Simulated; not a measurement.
# RuLiS4Fe, a composed functional: a self-consistent calculation at fixed positions

Program: an electronic-structure code (development build), plane waves with its own PAW datasets. The cell is a known structure type with other elements put in, at an estimated volume. It was generated, and needn't be a real material.

## Input

Lengths are in Å, energies in eV and positions fractional. Keys for the starting density, mixing and convergence are left out.

```yaml
crystal:
  lattice:
    - [0.0, 5.70208525, 0.0]
    - [5.70208525, 0.0, 0.0]
    - [2.85104263, 2.85104263, -4.4291036]
  atoms:
    - { symbol: Ru, position: [0.75, 0.25, 0.5] }
    - { symbol: Li, position: [0.5, 0.5, 0.0] }
    - { symbol: S, position: [0.412, 0.9223, 0.7304] }
    - { symbol: S, position: [0.0777, 0.1424, 0.2696] }
    - { symbol: S, position: [0.8576, 0.3473, 0.7304] }
    - { symbol: S, position: [0.6527, 0.588, 0.2696] }
    - { symbol: Fe, position: [0.0, 0.0, 0.0] }
kpoints:
  mp_grid: { grid: [4, 4, 4], shift: [0.0, 0.0, 0.0] }
magnetization:
  spin_polarized: false
scf:
  occupations: { method: gaussian, width: 0.0324 }
  lower_state_search: "off"
hamiltonian:
  pseudopotentials: { kind: paw }
  xc: { exchange: b88, correlation: pbe }
basis:
  ecutwfc: 420
```

## Result

- Free energy: -14210.3606 eV per cell, -2030.0515 eV per atom (its zero depends on the PAW datasets)
- Energy extrapolated to zero smearing: -14210.3582 eV per cell
- Valence electrons: 59
- k-points at the start of the run: 14
- Spin: not polarised

Electrons near each atom are the smooth valence density's integral over a sphere (radii in Å: Ru 1.40, Li 1.40, S 1.32, Fe 1.40). The spheres may overlap, only waves up to 11 Å⁻¹ are summed, and the values aren't ionic charges.

| Atom | Electrons |
|---|---|
| Ru 1 | 16.44 |
| Li 2 | 2.92 |
| S 3 | 5.66 |
| S 4 | 5.66 |
| S 5 | 5.66 |
| S 6 | 5.66 |
| Fe 7 | 15.61 |

Long-wave Fourier components of the smooth valence density, as its integral over the cell times exp(-iG·r), in electrons:

| h k l | d, Å | Re | Im |
|---|---|---|---|
| 0 1 0 | 4.795 | 11.8 | -15.4 |
| 0 1 1 | 4.795 | 11.8 | 15.4 |
| 1 0 0 | 4.795 | 11.8 | 15.4 |
| 1 0 1 | 4.795 | 11.8 | -15.4 |
| 0 0 1 | 4.429 | 1.28 | 0.00 |
| 1 -1 0 | 4.032 | 2.72 | 0.00 |
| 1 1 1 | 4.032 | 2.72 | 0.00 |
| 1 -1 1 | 2.982 | 22.8 | -9.82 |
| 1 -1 -1 | 2.982 | 22.8 | 9.82 |
| 1 1 0 | 2.982 | 22.8 | -9.82 |
| 1 1 2 | 2.982 | 22.8 | 9.82 |
| 0 2 1 | 2.851 | 13.4 | 0.00 |
| 2 0 1 | 2.851 | 13.4 | 0.00 |
| 0 1 2 | 2.622 | 8.56 | -7.45 |

This state isn't known to be the ground state.
